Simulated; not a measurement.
# CoO2Ag2, PBE with spin-orbit coupling: a self-consistent calculation at fixed positions

Program: an electronic-structure code (development build), plane waves with its own PAW datasets. The cell is a known structure type with other elements put in, at an estimated volume. It was generated, and needn't be a real material.

## Input

Lengths are in Å, energies in eV and positions fractional. Keys for the starting density, mixing and convergence are left out.

```yaml
crystal:
  lattice:
    - [0.0, 2.927261, 0.0]
    - [2.535105, -1.463631, 0.0]
    - [-0.845028, 1.463631, -8.064605]
  atoms:
    - { symbol: Co, position: [0.0, 0.0, 0.0], spin: 3, spin_axis: [-0.10255, 0.17763, -0.97874] }
    - { symbol: O, position: [0.3894, 0.6521, 0.8733] }
    - { symbol: O, position: [0.6106, 0.3479, 0.1267] }
    - { symbol: Ag, position: [0.7911, 0.22333, 0.64113] }
    - { symbol: Ag, position: [0.2089, 0.77667, 0.35887] }
kpoints:
  mp_grid: { grid: [7, 7, 3], shift: [0.0, 0.0, 0.5] }
magnetization:
  noncollinear: true
  spin_orbit: true
scf:
  occupations: { method: fermi_dirac }
hamiltonian:
  pseudopotentials: { kind: paw_fr }
  xc: pbe
basis:
  ecutwfc: 420
```

## Result

- Free energy: -21444.6643 eV per cell, -4288.9329 eV per atom (its zero depends on the PAW datasets)
- Energy extrapolated to zero smearing: -21444.6315 eV per cell
- Valence electrons: 67
- k-points at the start of the run: 74
- Spin: spinor wavefunctions, with every site's spin moment under 0.01 μB

Electrons near each atom are the smooth valence density's integral over a sphere (radii in Å: Co 1.39, O 0.95, Ag 1.40). The spheres may overlap, only waves up to 11 Å⁻¹ are summed, and the values aren't ionic charges.

| Atom | Electrons |
|---|---|
| Co 1 | 17.38 |
| O 2 | 5.61 |
| O 3 | 5.61 |
| Ag 4 | 18.03 |
| Ag 5 | 18.03 |

Long-wave Fourier components of the smooth valence density, as its integral over the cell times exp(-iG·r), in electrons:

| h k l | d, Å | Re | Im |
|---|---|---|---|
| 0 0 1 | 8.065 | 1.66 | 0.00 |
| 0 0 2 | 4.032 | 7.98 | 0.00 |
| 0 0 3 | 2.688 | 26.2 | 0.00 |
| 0 1 0 | 2.521 | 10.5 | 0.00 |
| 1 -1 1 | 2.521 | 11.0 | 0.00 |
| 1 0 0 | 2.521 | 11.0 | 0.00 |
| 0 1 -1 | 2.481 | -6.10 | 0.00 |
| 1 -1 0 | 2.481 | -8.96 | 0.00 |
| 1 0 1 | 2.481 | -8.96 | 0.00 |
| 0 1 1 | 2.338 | 17.0 | 0.00 |
| 1 -1 2 | 2.338 | 15.5 | 0.00 |
| 1 0 -1 | 2.338 | 15.5 | 0.00 |
| 0 1 -2 | 2.246 | 34.3 | 0.00 |
| 1 -1 -1 | 2.246 | 32.4 | 0.00 |

This state isn't known to be the ground state.
